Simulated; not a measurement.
# LaFeGe3, r2SCANh: a self-consistent calculation at fixed positions

Program: an electronic-structure code (development build), plane waves with its own PAW datasets. The cell is strained, with displaced atoms. It was generated, and needn't be a real material.

## Input

Lengths are in Å, energies in eV and positions fractional. Keys for the starting density, mixing and convergence are left out.

```yaml
crystal:
  lattice:
    - [0.071739, 4.315051, -0.034126]
    - [4.420958, 0.071739, 0.012782]
    - [2.23175, 2.232369, -4.907767]
  atoms:
    - { symbol: La, position: [0.982235, 0.980686, 0.022987] }
    - { symbol: Fe, position: [0.65205, 0.672634, 0.662488] }
    - { symbol: Ge, position: [0.417054, 0.437345, 0.138315] }
    - { symbol: Ge, position: [0.759517, 0.223493, 0.524806] }
    - { symbol: Ge, position: [0.280488, 0.78461, 0.462014] }
kpoints:
  mp_grid: { grid: [3, 3, 2], shift: [0, 0, 0] }
magnetization:
  spin_polarized: false
scf:
  occupations: { method: gaussian, width: 0.2379 }
hamiltonian:
  pseudopotentials: { kind: paw }
  xc: r2scanh
basis:
  ecutwfc: 500
```

## Result

The hybrid ran on the mesh above. Its free energy and density were then corrected to a 5×5×4 mesh, by adding the change that an r2SCAN run showed between the two meshes.

- Free energy: -23658.3228 eV per cell, -4731.6646 eV per atom (its zero depends on the PAW datasets)
- Valence electrons: 69
- k-points at the start of the run: 10
- Spin: not polarised

Electrons near each atom are the smooth valence density's integral over a sphere (radii in Å: La 1.40, Fe 1.40, Ge 1.40). The spheres may overlap, only waves up to 11 Å⁻¹ are summed, and the values aren't ionic charges.

| Atom | Electrons |
|---|---|
| La 1 | 8.26 |
| Fe 2 | 16.20 |
| Ge 3 | 13.11 |
| Ge 4 | 13.14 |
| Ge 5 | 13.15 |

Long-wave Fourier components of the smooth valence density, as the integral over the cell of the density times exp(-iG·r), in electrons:

| h k l | d, Å | Re | Im |
|---|---|---|---|
| 0 0 1 | 4.897 | -15.9 | 0.85 |
| 0 1 0 | 4.037 | -6.32 | 8.16 |
| 0 1 1 | 4.019 | -10.6 | -6.50 |
| 1 0 1 | 3.971 | -12.7 | -8.34 |
| 1 0 0 | 3.924 | -12.9 | 6.10 |
| 1 1 1 | 3.139 | 6.26 | 3.98 |
| 1 -1 0 | 3.037 | 5.92 | 4.67 |
| 1 1 2 | 2.651 | 20.6 | 0.59 |
| 1 1 0 | 2.634 | 20.7 | -4.21 |
| 0 1 -1 | 2.634 | 4.00 | -7.97 |
| 1 0 2 | 2.623 | 16.1 | 9.17 |
| 0 1 2 | 2.618 | 7.89 | 8.13 |
| 1 -1 1 | 2.599 | 19.6 | 0.68 |
| 1 0 -1 | 2.583 | 16.2 | -8.08 |

This state isn't known to be the ground state. Spin polarisation was switched off, and a magnetic state may lie much lower.
